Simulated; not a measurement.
# S4Sb4I4, r2SCAN: a self-consistent calculation at fixed positions

Program: an electronic-structure code (development build), plane waves with its own PAW datasets. The cell is strained, with displaced atoms. It was generated, and needn't be a real material.

## Input

Lengths are in Å, energies in eV and positions fractional. Keys for the starting density, mixing and convergence are left out.

```yaml
crystal:
  lattice:
    - [8.492355, -0.062726, -0.050022]
    - [-0.074579, 10.051768, -0.077775]
    - [-0.024071, -0.031479, 4.102965]
  atoms:
    - { symbol: S, position: [0.840163, 0.086625, 0.211481] }
    - { symbol: S, position: [0.161249, 0.925489, 0.763567] }
    - { symbol: S, position: [0.33784, 0.418046, 0.260894] }
    - { symbol: S, position: [0.66175, 0.565221, 0.807339] }
    - { symbol: Sb, position: [0.110973, 0.113362, 0.207811] }
    - { symbol: Sb, position: [0.86686, 0.886167, 0.7644] }
    - { symbol: Sb, position: [0.604493, 0.370287, 0.257385] }
    - { symbol: Sb, position: [0.375586, 0.631525, 0.706115] }
    - { symbol: I, position: [0.505527, 0.819312, 0.265442] }
    - { symbol: I, position: [0.496507, 0.194754, 0.845681] }
    - { symbol: I, position: [0.01227, 0.665318, 0.216889] }
    - { symbol: I, position: [0.985029, 0.351052, 0.765576] }
kpoints:
  mp_grid: { grid: [2, 2, 5], shift: [0.5, 0.5, 0.0] }
magnetization:
  spin_polarized: false
scf:
  occupations: { method: fermi_dirac }
  lower_state_search: "off"
hamiltonian:
  pseudopotentials: { kind: paw }
  xc: r2scan
basis:
  ecutwfc: 500
```

## Result

- Free energy: -59733.5710 eV per cell, -4977.7976 eV per atom (its zero depends on the PAW datasets)
- Energy extrapolated to zero smearing: -59733.5706 eV per cell
- Valence electrons: 152
- k-points at the start of the run: 10
- Spin: not polarised

Electrons near each atom are the smooth valence density's integral over a sphere (radii in Å: S 1.32, Sb 1.40, I 1.40). The spheres may overlap, only waves up to 11 Å⁻¹ are summed, and the values aren't ionic charges.

| Atom | Electrons |
|---|---|
| S 1 | 5.32 |
| S 2 | 5.23 |
| S 3 | 5.32 |
| S 4 | 5.22 |
| Sb 5 | 12.95 |
| Sb 6 | 12.79 |
| Sb 7 | 13.11 |
| Sb 8 | 12.84 |
| I 9 | 15.11 |
| I 10 | 15.21 |
| I 11 | 15.04 |
| I 12 | 15.05 |

Long-wave Fourier components of the smooth valence density, as the integral over the cell of the density times exp(-iG·r), in electrons:

| h k l | d, Å | Re | Im |
|---|---|---|---|
| 0 1 0 | 10.050 | -3.72 | -0.42 |
| 1 0 0 | 8.491 | -0.87 | 0.53 |
| 1 -1 0 | 6.534 | 6.58 | -0.17 |
| 1 1 0 | 6.439 | 11.3 | 2.43 |
| 0 2 0 | 5.025 | -18.6 | 3.12 |
| 1 -2 0 | 4.353 | 32.3 | 3.55 |
| 1 2 0 | 4.296 | -9.78 | -2.48 |
| 2 0 0 | 4.246 | 47.4 | 0.52 |
| 0 0 1 | 4.102 | 12.4 | -2.17 |
| 2 -1 0 | 3.932 | 12.8 | 2.65 |
| 2 1 0 | 3.890 | -22.8 | -3.82 |
| 0 1 -1 | 3.819 | -0.49 | -6.76 |
| 0 1 1 | 3.778 | 10.3 | -10.8 |
| 1 0 -1 | 3.711 | 5.15 | -0.69 |

This state isn't known to be the ground state.
